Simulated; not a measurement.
# CmO2, r2SCAN +U with spin-orbit coupling: a self-consistent calculation at fixed positions

Program: an electronic-structure code (development build), plane waves with its own PAW datasets. The cell is a known structure type with other elements put in, at an estimated volume. It was generated, and needn't be a real material.

## Input

Lengths are in Å, energies in eV and positions fractional. Keys for the starting density, mixing and convergence are left out.

```yaml
crystal:
  lattice:
    - [0.0, 2.73465396, 2.73465396]
    - [2.73465396, 0.0, 2.73465396]
    - [2.73465396, 2.73465396, 0.0]
  atoms:
    - { symbol: Cm, position: [0.0, 0.0, 0.0] }
    - { symbol: O, position: [0.25, 0.25, 0.25] }
    - { symbol: O, position: [0.75, 0.75, 0.75] }
kpoints:
  mp_grid: { grid: [6, 6, 6], shift: [0.0, 0.0, 0.0] }
magnetization:
  noncollinear: true
  spin_orbit: true
scf:
  occupations: { method: fermi_dirac, width: 0.046 }
hamiltonian:
  pseudopotentials: { kind: paw_fr }
  xc: r2scan
  hubbard:
    projectors: all-electron-ortho-atomic
    sites: [{ species: Cm, l: f, u_eff: 7.3 }]
basis:
  ecutwfc: 500
```

## Result

- Free energy: -17310.1215 eV per cell, -5770.0405 eV per atom (its zero depends on the PAW datasets)
- Energy extrapolated to zero smearing: -17310.1215 eV per cell
- Valence electrons: 30
- k-points at the start of the run: 16
- Spin: spinor wavefunctions, with every site's spin moment under 0.01 μB

Electrons near each atom are the smooth valence density's integral over a sphere (radii in Å: Cm 1.40, O 0.95). The spheres may overlap, only waves up to 11 Å⁻¹ are summed, and the values aren't ionic charges.

| Atom | Electrons |
|---|---|
| Cm 1 | 15.12 |
| O 2 | 5.74 |
| O 3 | 5.74 |

Eigenvalues of the Hubbard occupation matrices (spin and orbital together):

- Cm 1 5f: 0.04 0.04 0.04 0.04 0.04 0.04 0.12 0.12 1.00 1.00 1.00 1.00 1.00 1.00

Long-wave Fourier components of the smooth valence density, as its integral over the cell times exp(-iG·r), in electrons:

| h k l | d, Å | Re | Im |
|---|---|---|---|
| 0 0 1 | 3.158 | 9.85 | 0.00 |
| 0 1 0 | 3.158 | 9.85 | 0.00 |
| 1 0 0 | 3.158 | 9.85 | 0.00 |
| 1 1 1 | 3.158 | 9.85 | 0.00 |
| 0 1 1 | 2.735 | -0.16 | 0.00 |
| 1 0 1 | 2.735 | -0.16 | 0.00 |
| 1 1 0 | 2.735 | -0.16 | 0.00 |
| 0 1 -1 | 1.934 | 10.8 | 0.00 |
| 1 0 -1 | 1.934 | 10.8 | 0.00 |
| 1 1 2 | 1.934 | 10.8 | 0.00 |
| 1 -1 0 | 1.934 | 10.8 | 0.00 |
| 1 2 1 | 1.934 | 10.8 | 0.00 |
| 2 1 1 | 1.934 | 10.8 | 0.00 |
| 0 1 2 | 1.649 | 3.45 | 0.00 |

A later search on this cell and these settings reached a state 1343 meV per atom lower, so the state above isn't the ground state. An open f shell has many self-consistent states, and a run often ends in a higher one.
